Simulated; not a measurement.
# Se2, PBE: a self-consistent calculation at fixed positions

Program: an electronic-structure code (development build), plane waves with its own PAW datasets. The system is an isolated atom, molecule or cluster in a periodic box.

## Input

Lengths are in Å, energies in eV and positions fractional. Keys for the starting density, mixing and convergence are left out.

```yaml
crystal:
  lattice:
    - [10.637037, 0.0, 0.0]
    - [0.0, 8.733593, 0.0]
    - [0.0, 0.0, 7.539062]
  atoms:
    - { symbol: Se, position: [0.84404, 0.462963, 0.868722] }
    - { symbol: Se, position: [0.941338, 0.78777, 0.79516] }
kpoints:
  mp_grid: { grid: [1, 1, 1], shift: [0.0, 0.0, 0.0] }
magnetization:
  spin_polarized: false
scf:
  occupations: { method: fermi_dirac }
  lower_state_search: "off"
hamiltonian:
  pseudopotentials: { kind: paw }
  xc: pbe
basis:
  ecutwfc: 420
```

## Result

- Free energy: -10934.1557 eV per cell, -5467.0779 eV per atom (its zero depends on the PAW datasets)
- Energy extrapolated to zero smearing: -10934.0144 eV per cell
- Valence electrons: 32
- k-points at the start of the run: 1
- Spin: not polarised

Electrons near each atom are the smooth valence density's integral over a sphere (radii in Å: Se 1.40). The spheres may overlap, only waves up to 11 Å⁻¹ are summed, and the values aren't ionic charges.

| Atom | Electrons |
|---|---|
| Se 1 | 14.44 |
| Se 2 | 14.44 |

Long-wave Fourier components of the smooth valence density, as its integral over the cell times exp(-iG·r), in electrons:

| h k l | d, Å | Re | Im |
|---|---|---|---|
| 1 0 0 | 10.637 | 22.9 | 18.3 |
| 0 1 0 | 8.734 | -11.2 | 11.3 |
| 0 0 1 | 7.539 | 14.2 | 25.1 |
| 1 1 0 | 6.750 | -7.17 | 0.82 |
| 1 -1 0 | 6.750 | -2.39 | -21.9 |
| 1 0 1 | 6.151 | -4.52 | 28.1 |
| 1 0 -1 | 6.151 | 22.8 | -9.16 |
| 0 1 1 | 5.707 | -19.1 | -5.26 |
| 0 1 -1 | 5.707 | 2.41 | 8.63 |
| 2 0 0 | 5.319 | 4.99 | 22.1 |
| 1 1 1 | 5.029 | -7.37 | -10.1 |
| 1 1 -1 | 5.029 | -0.20 | 0.47 |
| 1 -1 1 | 5.029 | 13.0 | -9.32 |
| 1 -1 -1 | 5.029 | -22.1 | -9.49 |

This state isn't known to be the ground state.
